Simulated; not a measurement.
# Ge4Pd4, PBE: a self-consistent calculation at fixed positions

Program: an electronic-structure code (development build), plane waves with its own PAW datasets. The cell is a known structure type with other elements put in, at an estimated volume. It was generated, and needn't be a real material.

## Input

Lengths are in Å, energies in eV and positions fractional. Keys for the starting density, mixing and convergence are left out.

```yaml
crystal:
  lattice:
    - [4.226201, 0.0, 3.448992]
    - [0.0, 4.226201, 0.0]
    - [4.226201, 0.0, -3.448992]
  atoms:
    - { symbol: Ge, position: [0.25, 0.5, 0.75] }
    - { symbol: Ge, position: [0.75, 0.5, 0.25] }
    - { symbol: Ge, position: [0.0, 0.0, 0.5] }
    - { symbol: Ge, position: [0.5, 0.0, 0.0] }
    - { symbol: Pd, position: [0.0, 0.0, 0.0], spin: 1, spin_axis: [-0.2004, -0.80693, 0.55561] }
    - { symbol: Pd, position: [0.5, 0.0, 0.5], spin: 1, spin_axis: [0.3353, -0.31845, 0.88666] }
    - { symbol: Pd, position: [0.25, 0.5, 0.25], spin: 1, spin_axis: [-0.77955, 0.01713, -0.62611] }
    - { symbol: Pd, position: [0.75, 0.5, 0.75], spin: 1, spin_axis: [0.44167, -0.89658, -0.03292] }
kpoints:
  mp_grid: { grid: [4, 4, 4], shift: [0.0, 0.5, 0.0] }
magnetization:
  noncollinear: true
  spin_orbit: false
scf:
  occupations: { method: fermi_dirac }
hamiltonian:
  pseudopotentials: { kind: paw }
  xc: pbe
basis:
  ecutwfc: 420
```

## Result

- Free energy: -45073.0534 eV per cell, -5634.1317 eV per atom (its zero depends on the PAW datasets)
- Energy extrapolated to zero smearing: -45072.9673 eV per cell
- Valence electrons: 128
- k-points at the start of the run: 20
- Spin: spinor wavefunctions, with every site's spin moment under 0.01 μB

Electrons near each atom are the smooth valence density's integral over a sphere (radii in Å: Ge 1.40, Pd 1.40). The spheres may overlap, only waves up to 11 Å⁻¹ are summed, and the values aren't ionic charges.

| Atom | Electrons |
|---|---|
| Ge 1 | 12.92 |
| Ge 2 | 12.92 |
| Ge 3 | 12.92 |
| Ge 4 | 12.92 |
| Pd 5 | 17.38 |
| Pd 6 | 17.38 |
| Pd 7 | 17.38 |
| Pd 8 | 17.38 |

Long-wave Fourier components of the smooth valence density, as its integral over the cell times exp(-iG·r), in electrons:

| h k l | d, Å | Re | Im |
|---|---|---|---|
| 1 0 -1 | 3.449 | 9.99 | 0.00 |
| 1 1 1 | 2.988 | 8.02 | 0.00 |
| 1 -1 1 | 2.988 | 8.02 | 0.00 |
| 0 1 2 | 2.259 | 66.9 | 0.00 |
| 0 1 -2 | 2.259 | 66.9 | 0.00 |
| 2 1 0 | 2.259 | 66.9 | 0.00 |
| 2 -1 0 | 2.259 | 66.9 | 0.00 |
| 0 2 0 | 2.113 | 62.4 | 0.00 |
| 2 0 2 | 2.113 | 62.4 | 0.00 |
| 1 0 3 | 1.802 | -1.80 | 0.00 |
| 1 2 -1 | 1.802 | -1.80 | 0.00 |
| 1 -2 -1 | 1.802 | -1.80 | 0.00 |
| 3 0 1 | 1.802 | -1.80 | 0.00 |
| 2 0 -2 | 1.724 | 48.6 | 0.00 |

This state isn't known to be the ground state.
